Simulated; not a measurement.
# O15Cu4Cr8, PBE: a self-consistent calculation at fixed positions

Program: an electronic-structure code (development build), plane waves with its own PAW datasets. The cell is a crystal's, with a point defect. It was generated, and needn't be a real material.

## Input

Lengths are in Å, energies in eV and positions fractional. Keys for the starting density, mixing and convergence are left out.

```yaml
crystal:
  lattice:
    - [-6.066629, 0.172134, 7.687325]
    - [3.108042, -2.993838, 3.834859]
    - [3.03173, 3.01335, 3.909251]
  atoms:
    - { symbol: O, position: [0.416776, 0.665834, 0.729899] }
    - { symbol: O, position: [0.922382, 0.174993, 0.227071] }
    - { symbol: O, position: [0.421447, 0.740266, 0.181524] }
    - { symbol: O, position: [0.934002, 0.246063, 0.665612] }
    - { symbol: O, position: [0.196258, 0.939915, 0.8909] }
    - { symbol: O, position: [0.697816, 0.455407, 0.385842] }
    - { symbol: O, position: [0.446439, 0.1533, 0.710049] }
    - { symbol: O, position: [0.956614, 0.639963, 0.197238] }
    - { symbol: O, position: [0.429851, 0.225007, 0.170525] }
    - { symbol: O, position: [0.930468, 0.734019, 0.668814] }
    - { symbol: O, position: [0.172829, 0.413161, 0.991338] }
    - { symbol: O, position: [0.671395, 0.913915, 0.489192] }
    - { symbol: O, position: [0.204265, 0.39868, 0.45488] }
    - { symbol: O, position: [0.703178, 0.902937, 0.959002] }
    - { symbol: O, position: [0.193234, 0.957906, 0.39679] }
    - { symbol: Cu, position: [0.004844, 0.987306, 0.014185], spin: -1.0 }
    - { symbol: Cu, position: [0.497811, 0.501866, 0.494566], spin: -1.0 }
    - { symbol: Cu, position: [0.116088, 0.618182, 0.642749], spin: 1.0 }
    - { symbol: Cu, position: [0.63168, 0.118079, 0.136058], spin: -1.0 }
    - { symbol: Cr, position: [0.305028, 0.566022, 0.075708], spin: -3.0 }
    - { symbol: Cr, position: [0.801864, 0.072571, 0.567069], spin: -3.0 }
    - { symbol: Cr, position: [0.313382, 0.08129, 0.038444], spin: 3.0 }
    - { symbol: Cr, position: [0.811207, 0.592194, 0.530233], spin: -3.0 }
    - { symbol: Cr, position: [0.326529, 0.038466, 0.556825], spin: 3.0 }
    - { symbol: Cr, position: [0.834982, 0.562374, 0.041289], spin: 3.0 }
    - { symbol: Cr, position: [0.063763, 0.288186, 0.331722], spin: -3.0 }
    - { symbol: Cr, position: [0.5627, 0.783826, 0.839738], spin: -3.0 }
kpoints:
  mp_grid: { grid: [2, 4, 4], shift: [0.5, 0.0, 0.0] }
magnetization:
  spin_polarized: true
scf:
  occupations: { method: fermi_dirac }
hamiltonian:
  pseudopotentials: { kind: paw }
  xc: pbe
basis:
  ecutwfc: 420
```

## Result

- Free energy: -62034.9731 eV per cell, -2297.5916 eV per atom (its zero depends on the PAW datasets)
- Energy extrapolated to zero smearing: -62034.6725 eV per cell
- Valence electrons: 278
- k-points at the start of the run: 16
- Spin: collinear

Electrons near each atom are the smooth valence density's integral over a sphere (radii in Å: O 0.95, Cu 1.40, Cr 1.40). The spheres may overlap, only waves up to 11 Å⁻¹ are summed, and the values aren't ionic charges. The spin moments are the program's own, from other spheres that don't overlap.

| Atom | Electrons | Spin moment, μB |
|---|---|---|
| O 1 | 5.73 | 0.01 |
| O 2 | 5.74 | 0.00 |
| O 3 | 5.73 | 0.03 |
| O 4 | 5.67 | 0.02 |
| O 5 | 5.72 | 0.02 |
| O 6 | 5.69 | 0.01 |
| O 7 | 5.73 | 0.00 |
| O 8 | 5.77 | 0.03 |
| O 9 | 5.70 | -0.01 |
| O 10 | 5.76 | -0.01 |
| O 11 | 5.76 | 0.00 |
| O 12 | 5.76 | 0.02 |
| O 13 | 5.69 | 0.00 |
| O 14 | 5.70 | 0.00 |
| O 15 | 5.72 | 0.00 |
| Cu 16 | 19.13 | 0.14 |
| Cu 17 | 19.16 | 0.15 |
| Cu 18 | 19.14 | 0.06 |
| Cu 19 | 18.86 | 0.04 |
| Cr 20 | 14.08 | -2.04 |
| Cr 21 | 13.93 | -2.17 |
| Cr 22 | 14.07 | 2.12 |
| Cr 23 | 13.75 | -2.27 |
| Cr 24 | 13.96 | 2.16 |
| Cr 25 | 13.90 | 2.10 |
| Cr 26 | 14.28 | -1.98 |
| Cr 27 | 13.73 | -2.25 |

Long-wave Fourier components of the smooth valence density, as its integral over the cell times exp(-iG·r), in electrons:

| h k l | d, Å | Re | Im |
|---|---|---|---|
| 1 0 0 | 9.525 | 3.85 | -6.27 |
| 0 1 0 | 5.103 | 5.04 | 4.94 |
| 0 0 1 | 5.083 | -3.24 | -5.74 |
| 0 1 1 | 4.809 | -2.86 | 6.65 |
| 1 0 1 | 4.796 | 4.64 | -8.32 |
| 2 0 0 | 4.763 | 4.02 | 6.69 |
| 1 1 1 | 4.756 | -5.84 | 1.38 |
| 1 1 0 | 4.682 | -9.19 | 2.26 |
| 1 -1 0 | 4.335 | 0.65 | 4.95 |
| 1 0 -1 | 4.226 | -2.93 | -7.19 |
| 1 -1 -1 | 3.943 | -0.60 | 4.28 |
| 2 1 1 | 3.857 | -0.24 | -4.11 |
| 2 0 1 | 3.772 | 0.61 | 3.87 |
| 2 1 0 | 3.654 | -8.04 | -3.63 |

A later search on this cell and these settings reached a state 14 meV per atom lower, so the state above isn't the ground state.
